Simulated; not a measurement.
# Si4Ta4Rh4, a composed functional: a self-consistent calculation at fixed positions

Program: an electronic-structure code (development build), plane waves with its own PAW datasets. The cell matches entry 1522285 of the Crystallography Open Database, at 1.049 times its volume per atom.

## Input

Lengths are in Å, energies in eV and positions fractional. Keys for the starting density, mixing and convergence are left out.

```yaml
crystal:
  lattice:
    - [6.469196, 0.0, 0.0]
    - [0.0, 3.807741, 0.0]
    - [0.0, 0.0, 7.416304]
  atoms:
    - { symbol: Si, position: [0.7788, 0.25, 0.6345] }
    - { symbol: Si, position: [0.7212, 0.75, 0.1345] }
    - { symbol: Si, position: [0.2788, 0.25, 0.8655] }
    - { symbol: Si, position: [0.2212, 0.75, 0.3655] }
    - { symbol: Ta, position: [0.0263, 0.25, 0.1728] }
    - { symbol: Ta, position: [0.4737, 0.75, 0.6728] }
    - { symbol: Ta, position: [0.5263, 0.25, 0.3272] }
    - { symbol: Ta, position: [0.9737, 0.75, 0.8272] }
    - { symbol: Rh, position: [0.1473, 0.25, 0.5659] }
    - { symbol: Rh, position: [0.3527, 0.75, 0.0659] }
    - { symbol: Rh, position: [0.6473, 0.25, 0.9341] }
    - { symbol: Rh, position: [0.8527, 0.75, 0.4341] }
kpoints:
  mp_grid: { grid: [3, 5, 3], shift: [0.5, 0.0, 0.0] }
magnetization:
  spin_polarized: false
scf:
  occupations: { method: fermi_dirac }
  lower_state_search: "off"
hamiltonian:
  pseudopotentials: { kind: paw }
  xc: { exchange: b88, correlation: pbe }
basis:
  ecutwfc: 420
```

## Result

- Free energy: -68117.8884 eV per cell, -5676.4907 eV per atom (its zero depends on the PAW datasets)
- Energy extrapolated to zero smearing: -68117.8226 eV per cell
- Valence electrons: 136
- k-points at the start of the run: 12
- Spin: not polarised

Electrons near each atom are the smooth valence density's integral over a sphere (radii in Å: Si 1.40, Ta 1.40, Rh 1.40). The spheres may overlap, only waves up to 11 Å⁻¹ are summed, and the values aren't ionic charges.

| Atom | Electrons |
|---|---|
| Si 1 | 4.00 |
| Si 2 | 4.00 |
| Si 3 | 4.00 |
| Si 4 | 4.00 |
| Ta 5 | 11.08 |
| Ta 6 | 11.08 |
| Ta 7 | 11.08 |
| Ta 8 | 11.08 |
| Rh 9 | 16.62 |
| Rh 10 | 16.62 |
| Rh 11 | 16.62 |
| Rh 12 | 16.62 |

Long-wave Fourier components of the smooth valence density, as its integral over the cell times exp(-iG·r), in electrons:

| h k l | d, Å | Re | Im |
|---|---|---|---|
| 1 0 1 | 4.875 | -14.3 | 0.00 |
| 1 0 -1 | 4.875 | -14.3 | 0.00 |
| 0 0 2 | 3.708 | 14.6 | 0.00 |
| 0 1 1 | 3.387 | -2.93 | 0.00 |
| 0 1 -1 | 3.387 | 2.93 | 0.00 |
| 2 0 0 | 3.235 | 9.24 | 0.00 |
| 1 0 2 | 3.217 | -25.4 | 0.00 |
| 1 0 -2 | 3.217 | 25.4 | 0.00 |
| 1 1 1 | 3.001 | 26.5 | 0.00 |
| 1 1 -1 | 3.001 | 26.5 | 0.00 |
| 1 -1 1 | 3.001 | -26.5 | 0.00 |
| 1 -1 -1 | 3.001 | -26.5 | 0.00 |
| 2 0 1 | 2.965 | 7.92 | 0.00 |
| 2 0 -1 | 2.965 | -7.92 | 0.00 |

This state isn't known to be the ground state.
